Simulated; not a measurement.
# Ir4O8, PBE: a self-consistent calculation at fixed positions

Program: an electronic-structure code (development build), plane waves with its own PAW datasets. The cell is a slab in vacuum. It was generated, and needn't be a real material.

## Input

Lengths are in Å, energies in eV and positions fractional. Keys for the starting density, mixing and convergence are left out.

```yaml
crystal:
  lattice:
    - [4.776144, 0.0, 0.0]
    - [-0.170443, 3.166496, 0.0]
    - [0.0, 0.0, 24.96693108]
  atoms:
    - { symbol: Ir, position: [0.996812, 0.080936, 0.39373504] }
    - { symbol: Ir, position: [0.945595, 0.954299, 0.57268585] }
    - { symbol: Ir, position: [0.474558, 0.468685, 0.47592472] }
    - { symbol: Ir, position: [0.480307, 0.503701, 0.65954967] }
    - { symbol: O, position: [0.326659, 0.9328, 0.44831576] }
    - { symbol: O, position: [0.26177, 0.990665, 0.63898395] }
    - { symbol: O, position: [0.78977, 0.493439, 0.42650893] }
    - { symbol: O, position: [0.7877, 0.570679, 0.60298832] }
    - { symbol: O, position: [0.696018, 0.979086, 0.34045033] }
    - { symbol: O, position: [0.665715, 0.984549, 0.53078245] }
    - { symbol: O, position: [0.184572, 0.520781, 0.35848059] }
    - { symbol: O, position: [0.236227, 0.547539, 0.54258884] }
kpoints:
  mp_grid: { grid: [4, 6, 1], shift: [0.0, 0.0, 0.0] }
magnetization:
  spin_polarized: false
scf:
  occupations: { method: gaussian, width: 0.0316 }
  lower_state_search: "off"
hamiltonian:
  pseudopotentials: { kind: paw }
  xc: pbe
efield:
  axis: 3
  dipole_correction: true
basis:
  ecutwfc: 420
```

## Result

- Free energy: -52257.9255 eV per cell, -4354.8271 eV per atom (its zero depends on the PAW datasets)
- Energy extrapolated to zero smearing: -52257.9217 eV per cell
- Valence electrons: 116
- k-points at the start of the run: 14
- Spin: not polarised

Electrons near each atom are the smooth valence density's integral over a sphere (radii in Å: Ir 1.40, O 0.95). The spheres may overlap, only waves up to 11 Å⁻¹ are summed, and the values aren't ionic charges.

| Atom | Electrons |
|---|---|
| Ir 1 | 16.40 |
| Ir 2 | 17.51 |
| Ir 3 | 16.56 |
| Ir 4 | 15.95 |
| O 5 | 5.84 |
| O 6 | 5.65 |
| O 7 | 5.77 |
| O 8 | 6.07 |
| O 9 | 5.34 |
| O 10 | 5.83 |
| O 11 | 5.56 |
| O 12 | 5.60 |

Long-wave Fourier components of the smooth valence density, as its integral over the cell times exp(-iG·r), in electrons:

| h k l | d, Å | Re | Im |
|---|---|---|---|
| 0 0 1 | 24.967 | -92.2 | 5.29 |
| 0 0 2 | 12.483 | 38.1 | -4.37 |
| 0 0 3 | 8.322 | 9.73 | -1.79 |
| 0 0 4 | 6.242 | -26.2 | 6.32 |
| 0 0 5 | 4.993 | 14.7 | -4.31 |
| 1 0 0 | 4.769 | -2.94 | 0.64 |
| 1 0 1 | 4.684 | 2.79 | -12.7 |
| 1 0 -1 | 4.684 | -1.21 | 10.7 |
| 1 0 2 | 4.455 | 1.22 | 12.4 |
| 1 0 -2 | 4.455 | 1.19 | -9.13 |
| 0 0 6 | 4.161 | 2.17 | -2.02 |
| 1 0 3 | 4.138 | -0.92 | 2.74 |
| 1 0 -3 | 4.138 | 10.2 | -4.76 |
| 1 0 4 | 3.790 | -9.00 | -22.6 |

This state isn't known to be the ground state.
